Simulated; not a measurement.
# S2F2Nd2, PBE: a self-consistent calculation at fixed positions

Program: an electronic-structure code (development build), plane waves with its own PAW datasets. The cell is strained, with displaced atoms. It was generated, and needn't be a real material.

## Input

Lengths are in Å, energies in eV and positions fractional. Keys for the starting density, mixing and convergence are left out.

```yaml
crystal:
  lattice:
    - [3.943348, 0.010349, 0.043174]
    - [0.010349, 3.968786, 0.015007]
    - [0.075803, 0.02635, 7.130685]
  atoms:
    - { symbol: S, position: [0.21236, 0.264963, 0.656558] }
    - { symbol: S, position: [0.852179, 0.787875, 0.321498] }
    - { symbol: F, position: [0.754549, 0.303296, 0.985596] }
    - { symbol: F, position: [0.247164, 0.751423, 0.982153] }
    - { symbol: Nd, position: [0.201259, 0.225806, 0.229442] }
    - { symbol: Nd, position: [0.750993, 0.720062, 0.759132] }
kpoints:
  mp_grid: { grid: [5, 5, 3], shift: [0.0, 0.0, 0.0] }
magnetization:
  spin_polarized: false
scf:
  occupations: { method: fermi_dirac, width: 0.0363 }
  lower_state_search: "off"
hamiltonian:
  pseudopotentials: { kind: paw }
  xc: pbe
basis:
  ecutwfc: 420
```

## Result

- Free energy: -18089.4024 eV per cell, -3014.9004 eV per atom (its zero depends on the PAW datasets)
- Energy extrapolated to zero smearing: -18089.2840 eV per cell
- Valence electrons: 54
- k-points at the start of the run: 38
- Spin: not polarised

Electrons near each atom are the smooth valence density's integral over a sphere (radii in Å: S 1.32, F 0.96, Nd 1.40). The spheres may overlap, only waves up to 11 Å⁻¹ are summed, and the values aren't ionic charges.

| Atom | Electrons |
|---|---|
| S 1 | 5.40 |
| S 2 | 5.57 |
| F 3 | 6.71 |
| F 4 | 6.70 |
| Nd 5 | 11.64 |
| Nd 6 | 11.46 |

Long-wave Fourier components of the smooth valence density, as the integral over the cell of the density times exp(-iG·r), in electrons:

| h k l | d, Å | Re | Im |
|---|---|---|---|
| 0 0 1 | 7.129 | 10.4 | 1.09 |
| 0 1 0 | 3.969 | -1.71 | 0.17 |
| 1 0 0 | 3.943 | 6.25 | -0.33 |
| 0 0 2 | 3.565 | -7.43 | 0.79 |
| 1 0 1 | 3.482 | -10.5 | -3.29 |
| 0 1 1 | 3.478 | -11.5 | -3.57 |
| 0 1 -1 | 3.457 | 7.50 | 4.01 |
| 1 0 -1 | 3.419 | 8.84 | 3.54 |
| 1 1 0 | 2.804 | -4.77 | -4.04 |
| 1 -1 0 | 2.790 | 5.76 | -2.12 |
| 1 0 2 | 2.673 | -7.51 | -0.44 |
| 0 1 2 | 2.662 | -7.47 | -0.38 |
| 0 1 -2 | 2.642 | 4.05 | -0.34 |
| 1 1 1 | 2.628 | 11.0 | -2.75 |

This state isn't known to be the ground state. Spin polarisation was switched off, and a magnetic state may lie much lower.
